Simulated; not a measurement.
# SrCrO3, r2SCAN: a self-consistent calculation at fixed positions

Program: an electronic-structure code (development build), plane waves with its own PAW datasets. The cell is a known structure type with other elements put in, at an estimated volume. It was generated, and needn't be a real material.

## Input

Lengths are in Å, energies in eV and positions fractional. Keys for the starting density, mixing and convergence are left out.

```yaml
crystal:
  lattice:
    - [3.85041852, 0.0, 0.0]
    - [0.0, 3.85041852, 0.0]
    - [0.0, 0.0, 3.85041852]
  atoms:
    - { symbol: Sr, position: [0.0, 0.0, 0.0] }
    - { symbol: Cr, position: [0.5, 0.5, 0.5] }
    - { symbol: O, position: [0.5, 0.5, 0.0] }
    - { symbol: O, position: [0.0, 0.5, 0.5] }
    - { symbol: O, position: [0.5, 0.0, 0.5] }
kpoints:
  mp_grid: { grid: [5, 5, 5], shift: [0.0, 0.0, 0.0] }
magnetization:
  spin_polarized: false
scf:
  occupations: { method: fermi_dirac, width: 0.0157 }
  lower_state_search: "off"
hamiltonian:
  pseudopotentials: { kind: paw }
  xc: r2scan
basis:
  ecutwfc: 500
```

## Result

- Free energy: -8648.3983 eV per cell, -1729.6797 eV per atom (its zero depends on the PAW datasets)
- Energy extrapolated to zero smearing: -8648.3955 eV per cell
- Valence electrons: 42
- k-points at the start of the run: 10
- Spin: not polarised

Electrons near each atom are the smooth valence density's integral over a sphere (radii in Å: Sr 1.40, Cr 1.40, O 0.95). The spheres may overlap, only waves up to 11 Å⁻¹ are summed, and the values aren't ionic charges.

| Atom | Electrons |
|---|---|
| Sr 1 | 8.05 |
| Cr 2 | 14.54 |
| O 3 | 5.73 |
| O 4 | 5.73 |
| O 5 | 5.73 |

Long-wave Fourier components of the smooth valence density, as its integral over the cell times exp(-iG·r), in electrons:

| h k l | d, Å | Re | Im |
|---|---|---|---|
| 0 0 1 | 3.850 | -9.67 | 0.00 |
| 0 1 0 | 3.850 | -9.67 | 0.00 |
| 1 0 0 | 3.850 | -9.67 | 0.00 |
| 0 1 1 | 2.723 | 8.46 | 0.00 |
| 0 1 -1 | 2.723 | 8.46 | 0.00 |
| 1 0 1 | 2.723 | 8.46 | 0.00 |
| 1 0 -1 | 2.723 | 8.46 | 0.00 |
| 1 1 0 | 2.723 | 8.46 | 0.00 |
| 1 -1 0 | 2.723 | 8.46 | 0.00 |
| 1 1 1 | 2.223 | 6.08 | 0.00 |
| 1 1 -1 | 2.223 | 6.08 | 0.00 |
| 1 -1 1 | 2.223 | 6.08 | 0.00 |
| 1 -1 -1 | 2.223 | 6.08 | 0.00 |
| 0 0 2 | 1.925 | 16.9 | 0.00 |

This state isn't known to be the ground state.
